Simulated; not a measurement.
# Se2W2, PBE with spin-orbit coupling: a self-consistent calculation at fixed positions

Program: an electronic-structure code (development build), plane waves with its own PAW datasets. The cell is a known structure type with other elements put in, at an estimated volume. It was generated, and needn't be a real material.

## Input

Lengths are in Å, energies in eV and positions fractional. Keys for the starting density, mixing and convergence are left out.

```yaml
crystal:
  lattice:
    - [1.94431535, 3.36764795, 0.0]
    - [-1.94431535, 3.36764795, 0.0]
    - [0.0, 0.0, 6.32033505]
  atoms:
    - { symbol: Se, position: [0.3333, 0.3334, 0.25] }
    - { symbol: Se, position: [0.6666, 0.6667, 0.75] }
    - { symbol: W, position: [0.0, 0.0, 0.0], spin: 1, spin_axis: [0.12652, -0.68659, -0.71595] }
    - { symbol: W, position: [0.0, 0.0, 0.5], spin: 1, spin_axis: [0.12652, -0.68659, -0.71595] }
kpoints:
  mp_grid: { grid: [5, 5, 3], shift: [0.0, 0.0, 0.5] }
magnetization:
  noncollinear: true
  spin_orbit: true
scf:
  occupations: { method: fermi_dirac }
hamiltonian:
  pseudopotentials: { kind: paw_fr }
  xc: pbe
basis:
  ecutwfc: 420
```

## Result

- Free energy: -31753.9229 eV per cell, -7938.4807 eV per atom (its zero depends on the PAW datasets)
- Energy extrapolated to zero smearing: -31753.8299 eV per cell
- Valence electrons: 60
- k-points at the start of the run: 75
- Spin: spinor wavefunctions
- Total spin moment of the cell: about (0.0, -0.1, -0.4) μB

Electrons near each atom are the smooth valence density's integral over a sphere (radii in Å: Se 1.40, W 1.40). The spheres may overlap, only waves up to 11 Å⁻¹ are summed, and the values aren't ionic charges. The spin moments are the program's own, under a smooth weight round each atom that overlaps its neighbours', so an atom can show some of a neighbour's spin and they needn't add up to the total.

| Atom | Electrons | Spin moment (x, y, z), μB |
|---|---|---|
| Se 1 | 15.14 | 0.00, 0.00, -0.01 |
| Se 2 | 15.14 | 0.00, 0.00, -0.01 |
| W 3 | 12.16 | 0.01, -0.03, -0.13 |
| W 4 | 12.16 | 0.01, -0.03, -0.13 |

Long-wave Fourier components of the smooth valence density, as its integral over the cell times exp(-iG·r), in electrons:

| h k l | d, Å | Re | Im |
|---|---|---|---|
| 0 1 0 | 3.368 | 4.85 | 0.00 |
| 1 0 0 | 3.368 | 4.85 | 0.00 |
| 1 1 0 | 3.368 | 4.86 | 0.00 |
| 0 0 2 | 3.160 | -6.94 | 0.00 |
| 0 1 1 | 2.972 | -18.6 | 0.01 |
| 0 1 -1 | 2.972 | 18.6 | -0.01 |
| 1 0 1 | 2.972 | -18.6 | -0.01 |
| 1 0 -1 | 2.972 | 18.6 | 0.01 |
| 1 1 1 | 2.972 | 18.6 | 0.00 |
| 1 1 -1 | 2.972 | -18.6 | 0.00 |
| 0 1 2 | 2.304 | 19.0 | 0.00 |
| 0 1 -2 | 2.304 | 19.0 | 0.00 |
| 1 0 2 | 2.304 | 19.0 | 0.00 |
| 1 0 -2 | 2.304 | 19.0 | 0.00 |

This state isn't known to be the ground state.
